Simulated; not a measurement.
# Cl6Sc2, LDA with spin-orbit coupling: a self-consistent calculation at fixed positions

Program: an electronic-structure code (development build), plane waves with its own PAW datasets. The cell is strained, with displaced atoms. It was generated, and needn't be a real material.

## Input

Lengths are in Å, energies in eV and positions fractional. Keys for the starting density, mixing and convergence are left out.

```yaml
crystal:
  lattice:
    - [3.324737, 5.524335, 0.105831]
    - [-3.034963, 5.357033, 0.109436]
    - [-0.099938, -3.511741, 5.851713]
  atoms:
    - { symbol: Cl, position: [0.036333, 0.402939, 0.226605] }
    - { symbol: Cl, position: [0.766189, 0.076223, 0.250423] }
    - { symbol: Cl, position: [0.444322, 0.726931, 0.197472] }
    - { symbol: Cl, position: [0.910021, 0.632609, 0.749864] }
    - { symbol: Cl, position: [0.230019, 0.982795, 0.785738] }
    - { symbol: Cl, position: [0.566536, 0.255227, 0.759217] }
    - { symbol: Sc, position: [0.363188, 0.317416, 0.030357] }
    - { symbol: Sc, position: [0.650857, 0.680001, 0.960846] }
kpoints:
  mp_grid: { grid: [4, 4, 3], shift: [0.0, 0.0, 0.0] }
magnetization:
  noncollinear: true
  spin_orbit: true
scf:
  occupations: { method: fermi_dirac }
hamiltonian:
  pseudopotentials: { kind: paw_fr }
  xc: lda
basis:
  ecutwfc: 420
```

## Result

- Free energy: -10458.2259 eV per cell, -1307.2782 eV per atom (its zero depends on the PAW datasets)
- Energy extrapolated to zero smearing: -10458.2259 eV per cell
- Valence electrons: 64
- k-points at the start of the run: 26
- Spin: spinor wavefunctions, with every site's spin moment under 0.01 μB

Electrons near each atom are the smooth valence density's integral over a sphere (radii in Å: Cl 1.28, Sc 1.40). The spheres may overlap, only waves up to 11 Å⁻¹ are summed, and the values aren't ionic charges.

| Atom | Electrons |
|---|---|
| Cl 1 | 6.15 |
| Cl 2 | 6.18 |
| Cl 3 | 6.25 |
| Cl 4 | 6.15 |
| Cl 5 | 6.24 |
| Cl 6 | 6.18 |
| Sc 7 | 9.60 |
| Sc 8 | 9.57 |

Long-wave Fourier components of the smooth valence density, as the integral over the cell of the density times exp(-iG·r), in electrons:

| h k l | d, Å | Re | Im |
|---|---|---|---|
| 0 0 1 | 5.920 | 22.1 | 0.71 |
| 1 0 0 | 5.382 | -9.64 | 2.66 |
| 0 1 0 | 5.164 | -6.04 | -1.17 |
| 1 1 -1 | 5.138 | -7.01 | 0.00 |
| 1 1 0 | 4.717 | -8.69 | -0.91 |
| 1 0 -1 | 4.708 | -10.6 | -0.62 |
| 0 1 -1 | 4.547 | -3.46 | -0.56 |
| 1 0 1 | 3.514 | -9.63 | -1.77 |
| 0 1 1 | 3.457 | -7.82 | 1.86 |
| 1 1 -2 | 3.373 | -8.03 | 0.17 |
| 2 1 -1 | 3.220 | 1.42 | -0.51 |
| 1 -1 0 | 3.176 | 5.97 | -1.74 |
| 1 2 -1 | 3.077 | -1.11 | 1.51 |
| 1 1 1 | 3.028 | -4.78 | -3.21 |

This state isn't known to be the ground state.
